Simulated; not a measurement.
# HgNMn3, HSE06: a self-consistent calculation at fixed positions

Program: an electronic-structure code (development build), plane waves with its own PAW datasets. The cell is a known structure type with other elements put in, then strained and with its atoms displaced. It was generated, and needn't be a real material.

## Input

Lengths are in Å, energies in eV and positions fractional. Keys for the starting density, mixing and convergence are left out.

```yaml
crystal:
  lattice:
    - [3.88558, -0.09755, -0.049343]
    - [-0.09755, 4.110073, 0.046477]
    - [-0.049343, 0.046477, 4.109335]
  atoms:
    - { symbol: Hg, position: [0.950382, 0.977063, 0.001659], spin: 0.0 }
    - { symbol: "N", position: [0.516782, 0.523734, 0.517109], spin: 0.0 }
    - { symbol: Mn, position: [0.993087, 0.493436, 0.506448], spin: 4.5 }
    - { symbol: Mn, position: [0.500541, 0.001532, 0.505011], spin: 4.5 }
    - { symbol: Mn, position: [0.529336, 0.52454, 0.011045], spin: 4.5 }
kpoints:
  mp_grid: { grid: [3, 3, 3], shift: [0, 0, 0] }
magnetization:
  spin_polarized: true
scf:
  occupations: { method: fermi_dirac }
hamiltonian:
  pseudopotentials: { kind: paw }
  xc: hse06
basis:
  ecutwfc: 420
```

## Result

The hybrid ran on the mesh above. Its free energy and density were then corrected to a 5×5×5 mesh, by adding the change that a PBE run showed between the two meshes.

- Free energy: -25895.1513 eV per cell, -5179.0303 eV per atom (its zero depends on the PAW datasets)
- Valence electrons: 70
- k-points at the start of the run: 14
- Spin: collinear
- Total spin moment of the cell: about 3.8 μB

Electrons near each atom are the smooth valence density's integral over a sphere (radii in Å: Hg 1.40, N 1.02, Mn 1.40). The spheres may overlap, only waves up to 11 Å⁻¹ are summed, and the values aren't ionic charges. The spin moments are the program's own, from other spheres that don't overlap.

| Atom | Electrons | Spin moment, μB |
|---|---|---|
| Hg 1 | 18.95 | 0.03 |
| N 2 | 5.15 | -0.06 |
| Mn 3 | 14.81 | -3.37 |
| Mn 4 | 14.58 | 3.50 |
| Mn 5 | 14.65 | 3.56 |

Long-wave Fourier components of the smooth valence density, as its integral over the cell times exp(-iG·r), in electrons:

| h k l | d, Å | Re | Im |
|---|---|---|---|
| 0 0 1 | 4.108 | -0.75 | 0.31 |
| 0 1 0 | 4.106 | -0.73 | 4.07 |
| 1 0 0 | 3.881 | -1.32 | 7.74 |
| 0 1 1 | 2.936 | 5.40 | 3.49 |
| 1 -1 0 | 2.891 | 5.12 | 1.78 |
| 0 1 -1 | 2.873 | 5.05 | 3.18 |
| 1 0 -1 | 2.855 | 4.68 | 4.40 |
| 1 0 1 | 2.788 | 4.73 | 4.90 |
| 1 1 0 | 2.755 | 3.10 | 0.31 |
| 1 -1 -1 | 2.402 | 33.6 | 2.40 |
| 1 -1 1 | 2.328 | 32.7 | 0.26 |
| 1 1 -1 | 2.290 | 31.0 | 3.56 |
| 1 1 1 | 2.285 | 30.7 | 1.58 |
| 0 0 2 | 2.054 | 33.3 | -2.83 |

This state isn't known to be the ground state.
